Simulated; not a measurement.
# Y8O8Cl8, a composed functional: a self-consistent calculation at fixed positions

Program: an electronic-structure code (development build), plane waves with its own PAW datasets. The cell is disordered. It was generated, and needn't be a real material.

## Input

Lengths are in Å, energies in eV and positions fractional. Keys for the starting density, mixing and convergence are left out.

```yaml
crystal:
  lattice:
    - [6.617145, 0.394808, 0.841501]
    - [1.697836, 8.771022, -0.992626]
    - [1.053494, -0.957487, 7.98773]
  atoms:
    - { symbol: "Y", position: [0.361692, 0.627218, 0.231694] }
    - { symbol: "Y", position: [0.750087, 0.203633, 0.804879] }
    - { symbol: "Y", position: [0.793968, 0.796379, 0.252371] }
    - { symbol: "Y", position: [0.208942, 0.338568, 0.004122] }
    - { symbol: "Y", position: [0.648007, 0.576438, 0.518895] }
    - { symbol: "Y", position: [0.182401, 0.877819, 0.659655] }
    - { symbol: "Y", position: [0.092089, 0.026411, 0.121379] }
    - { symbol: "Y", position: [0.860126, 0.557683, 0.849692] }
    - { symbol: O, position: [0.84011, 0.285616, 0.509264] }
    - { symbol: O, position: [0.395475, 0.413572, 0.433748] }
    - { symbol: O, position: [0.022608, 0.644205, 0.568779] }
    - { symbol: O, position: [0.232945, 0.610789, 0.747968] }
    - { symbol: O, position: [0.1599, 0.633196, 0.985946] }
    - { symbol: O, position: [0.415889, 0.668291, 0.884899] }
    - { symbol: O, position: [0.800125, 0.840499, 0.644192] }
    - { symbol: O, position: [0.020603, 0.36402, 0.348322] }
    - { symbol: Cl, position: [0.180438, 0.275269, 0.62389] }
    - { symbol: Cl, position: [0.435203, 0.224426, 0.228732] }
    - { symbol: Cl, position: [0.755403, 0.370017, 0.140934] }
    - { symbol: Cl, position: [0.70682, 0.009706, 0.04164] }
    - { symbol: Cl, position: [0.307697, 0.060958, 0.382333] }
    - { symbol: Cl, position: [0.515398, 0.8313, 0.040994] }
    - { symbol: Cl, position: [0.487928, 0.998647, 0.864677] }
    - { symbol: Cl, position: [0.437098, 0.384839, 0.684978] }
kpoints:
  mp_grid: { grid: [3, 2, 3], shift: [0.0, 0.5, 0.0] }
magnetization:
  spin_polarized: false
scf:
  occupations: { method: gaussian, width: 0.0127 }
  lower_state_search: "off"
hamiltonian:
  pseudopotentials: { kind: paw }
  xc: { exchange: { b88: 0.75, pbe: 0.25 }, correlation: lyp }
basis:
  ecutwfc: 420
```

## Result

- Free energy: -44070.3853 eV per cell, -1836.2661 eV per atom (its zero depends on the PAW datasets)
- Energy extrapolated to zero smearing: -44070.3842 eV per cell
- Valence electrons: 192
- k-points at the start of the run: 9
- Spin: not polarised

Electrons near each atom are the smooth valence density's integral over a sphere (radii in Å: Y 1.40, O 0.95, Cl 1.28). The spheres may overlap, only waves up to 11 Å⁻¹ are summed, and the values aren't ionic charges.

| Atom | Electrons |
|---|---|
| Y 1 | 8.78 |
| Y 2 | 8.82 |
| Y 3 | 8.83 |
| Y 4 | 8.85 |
| Y 5 | 8.74 |
| Y 6 | 8.75 |
| Y 7 | 8.81 |
| Y 8 | 8.80 |
| O 9 | 5.40 |
| O 10 | 5.48 |
| O 11 | 5.38 |
| O 12 | 5.48 |
| O 13 | 5.48 |
| O 14 | 5.46 |
| O 15 | 5.40 |
| O 16 | 5.40 |
| Cl 17 | 6.35 |
| Cl 18 | 6.39 |
| Cl 19 | 6.27 |
| Cl 20 | 6.55 |
| Cl 21 | 6.39 |
| Cl 22 | 6.56 |
| Cl 23 | 6.45 |
| Cl 24 | 6.40 |

Long-wave Fourier components of the smooth valence density, as the integral over the cell of the density times exp(-iG·r), in electrons:

| h k l | d, Å | Re | Im |
|---|---|---|---|
| 0 1 0 | 8.418 | -16.6 | 2.47 |
| 0 0 1 | 7.570 | 7.50 | 6.63 |
| 0 1 -1 | 6.588 | 18.6 | 10.6 |
| 1 0 0 | 6.190 | -3.08 | -8.94 |
| 1 1 0 | 5.882 | -1.93 | 2.93 |
| 1 0 1 | 5.726 | -6.69 | 3.37 |
| 0 1 1 | 4.995 | 6.19 | -2.02 |
| 1 1 1 | 4.890 | -10.6 | 10.6 |
| 1 -1 1 | 4.594 | -12.7 | 1.45 |
| 1 1 -1 | 4.433 | 4.97 | -1.37 |
| 1 -1 0 | 4.406 | 0.60 | 6.17 |
| 0 2 0 | 4.209 | -5.99 | 0.64 |
| 1 0 -1 | 4.203 | -4.43 | -5.48 |
| 0 2 -1 | 4.194 | 0.92 | -8.64 |

This state isn't known to be the ground state.
